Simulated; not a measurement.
# SrZr2O6, r2SCAN: a self-consistent calculation at fixed positions

Program: an electronic-structure code (development build), plane waves with its own PAW datasets. The cell is a crystal's, with a point defect. It was generated, and needn't be a real material.

## Input

Lengths are in Å, energies in eV and positions fractional. Keys for the starting density, mixing and convergence are left out.

```yaml
crystal:
  lattice:
    - [8.07354, -0.10958, 0.258729]
    - [-0.05479, 4.121276, -0.051797]
    - [0.129364, -0.051797, 4.135207]
  atoms:
    - { symbol: Sr, position: [0.506215, 0.006742, 0.029981] }
    - { symbol: Zr, position: [0.246865, 0.513248, 0.487285] }
    - { symbol: Zr, position: [0.774942, 0.469224, 0.52559] }
    - { symbol: O, position: [0.251179, 0.50925, 0.997346] }
    - { symbol: O, position: [0.770302, 0.550645, 0.979989] }
    - { symbol: O, position: [0.003805, 0.541381, 0.471454] }
    - { symbol: O, position: [0.501324, 0.510251, 0.502275] }
    - { symbol: O, position: [0.247054, 0.994161, 0.478077] }
    - { symbol: O, position: [0.766933, 0.010687, 0.531709] }
kpoints:
  mp_grid: { grid: [3, 5, 4], shift: [0.0, 0.0, 0.5] }
magnetization:
  spin_polarized: false
scf:
  occupations: { method: methfessel_paxton, width: 0.0161 }
  lower_state_search: "off"
hamiltonian:
  pseudopotentials: { kind: paw }
  xc: r2scan
basis:
  ecutwfc: 500
```

## Result

- Free energy: -15365.2043 eV per cell, -1707.2449 eV per atom (its zero depends on the PAW datasets)
- Energy extrapolated to zero smearing: -15365.2042 eV per cell
- Valence electrons: 70
- k-points at the start of the run: 30
- Spin: not polarised

Electrons near each atom are the smooth valence density's integral over a sphere (radii in Å: Sr 1.40, Zr 1.40, O 0.95). The spheres may overlap, only waves up to 11 Å⁻¹ are summed, and the values aren't ionic charges.

| Atom | Electrons |
|---|---|
| Sr 1 | 7.96 |
| Zr 2 | 10.66 |
| Zr 3 | 11.00 |
| O 4 | 5.67 |
| O 5 | 5.68 |
| O 6 | 5.76 |
| O 7 | 5.70 |
| O 8 | 5.69 |
| O 9 | 5.71 |

Long-wave Fourier components of the smooth valence density, as its integral over the cell times exp(-iG·r), in electrons:

| h k l | d, Å | Re | Im |
|---|---|---|---|
| 1 0 0 | 8.059 | -5.25 | 0.05 |
| 0 0 1 | 4.128 | -19.6 | -0.34 |
| 0 1 0 | 4.119 | -19.2 | 2.39 |
| 2 0 0 | 4.030 | -18.9 | 3.57 |
| 1 0 1 | 3.772 | -10.8 | 0.86 |
| 1 -1 0 | 3.707 | -7.86 | -0.47 |
| 1 1 0 | 3.630 | -5.25 | 1.87 |
| 1 0 -1 | 3.584 | -2.57 | -0.03 |
| 2 0 1 | 2.979 | 6.05 | -4.13 |
| 0 1 -1 | 2.951 | 6.72 | 1.76 |
| 2 -1 0 | 2.918 | 6.33 | -2.30 |
| 0 1 1 | 2.882 | 7.04 | -0.12 |
| 2 1 0 | 2.844 | 6.29 | -1.56 |
| 1 -1 1 | 2.830 | -1.39 | 2.07 |

This state isn't known to be the ground state.
